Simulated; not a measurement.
# S4Na2Cr2, r2SCAN +U: a self-consistent calculation at fixed positions

Program: an electronic-structure code (development build), plane waves with its own PAW datasets. The cell matches entry 1539842 of the Crystallography Open Database, at 1.044 times its volume per atom.

## Input

Lengths are in Å, energies in eV and positions fractional. Keys for the starting density, mixing and convergence are left out.

```yaml
crystal:
  lattice:
    - [1.78016602, -1.02777961, 13.23374402]
    - [-1.78016602, 1.02777961, 6.61687201]
    - [1.78016602, 3.08333883, 0.0]
  atoms:
    - { symbol: S, position: [0.264, 0.264, 0.0] }
    - { symbol: S, position: [0.764, 0.264, 0.5] }
    - { symbol: S, position: [0.236, 0.736, 0.5] }
    - { symbol: S, position: [0.736, 0.736, 0.0] }
    - { symbol: Na, position: [0.0, 0.5, 0.5] }
    - { symbol: Na, position: [0.5, 0.5, 0.0] }
    - { symbol: Cr, position: [0.0, 0.0, 0.0] }
    - { symbol: Cr, position: [0.5, 0.0, 0.5] }
kpoints:
  mp_grid: { grid: [3, 6, 5], shift: [0.5, 0.5, 0.0] }
magnetization:
  spin_polarized: true
scf:
  occupations: { method: gaussian, width: 0.0681 }
hamiltonian:
  pseudopotentials: { kind: paw }
  xc: r2scan
  hubbard:
    projectors: all-electron-ortho-atomic
    sites: [{ species: Cr, l: d, u_eff: 4.83 }]
basis:
  ecutwfc: 500
```

## Result

- Free energy: -13370.8917 eV per cell, -1671.3615 eV per atom (its zero depends on the PAW datasets)
- Energy extrapolated to zero smearing: -13370.8917 eV per cell
- Valence electrons: 70
- k-points at the start of the run: 27
- Spin: collinear
- Total spin moment of the cell: about 6.0 μB

Electrons near each atom are the smooth valence density's integral over a sphere (radii in Å: S 1.32, Na 1.40, Cr 1.40). The spheres may overlap, only waves up to 11 Å⁻¹ are summed, and the values aren't ionic charges. The spin moments are the program's own, from other spheres that don't overlap.

| Atom | Electrons | Spin moment, μB |
|---|---|---|
| S 1 | 5.44 | -0.22 |
| S 2 | 5.44 | -0.22 |
| S 3 | 5.44 | -0.22 |
| S 4 | 5.44 | -0.22 |
| Na 5 | 8.32 | -0.01 |
| Na 6 | 8.32 | -0.01 |
| Cr 7 | 13.14 | 3.21 |
| Cr 8 | 13.14 | 3.21 |

Long-wave Fourier components of the smooth valence density, as its integral over the cell times exp(-iG·r), in electrons:

| h k l | d, Å | Re | Im |
|---|---|---|---|
| 2 1 0 | 6.617 | 14.1 | 0.00 |
| 4 2 0 | 3.308 | 22.7 | 0.00 |
| 1 0 1 | 3.047 | 4.43 | 0.00 |
| 1 0 -1 | 3.047 | 4.43 | 0.00 |
| 0 1 0 | 3.047 | 4.43 | 0.00 |
| 1 1 -1 | 2.945 | 21.4 | 0.00 |
| 1 1 1 | 2.945 | 21.4 | 0.00 |
| 2 0 0 | 2.945 | 21.4 | 0.00 |
| 3 1 1 | 2.619 | 37.0 | 0.00 |
| 3 1 -1 | 2.619 | 37.0 | 0.00 |
| 2 2 0 | 2.619 | 37.0 | 0.00 |
| 3 2 1 | 2.435 | 1.03 | 0.00 |
| 3 2 -1 | 2.435 | 1.03 | 0.00 |
| 4 1 0 | 2.435 | 1.03 | 0.00 |

This state isn't known to be the ground state.
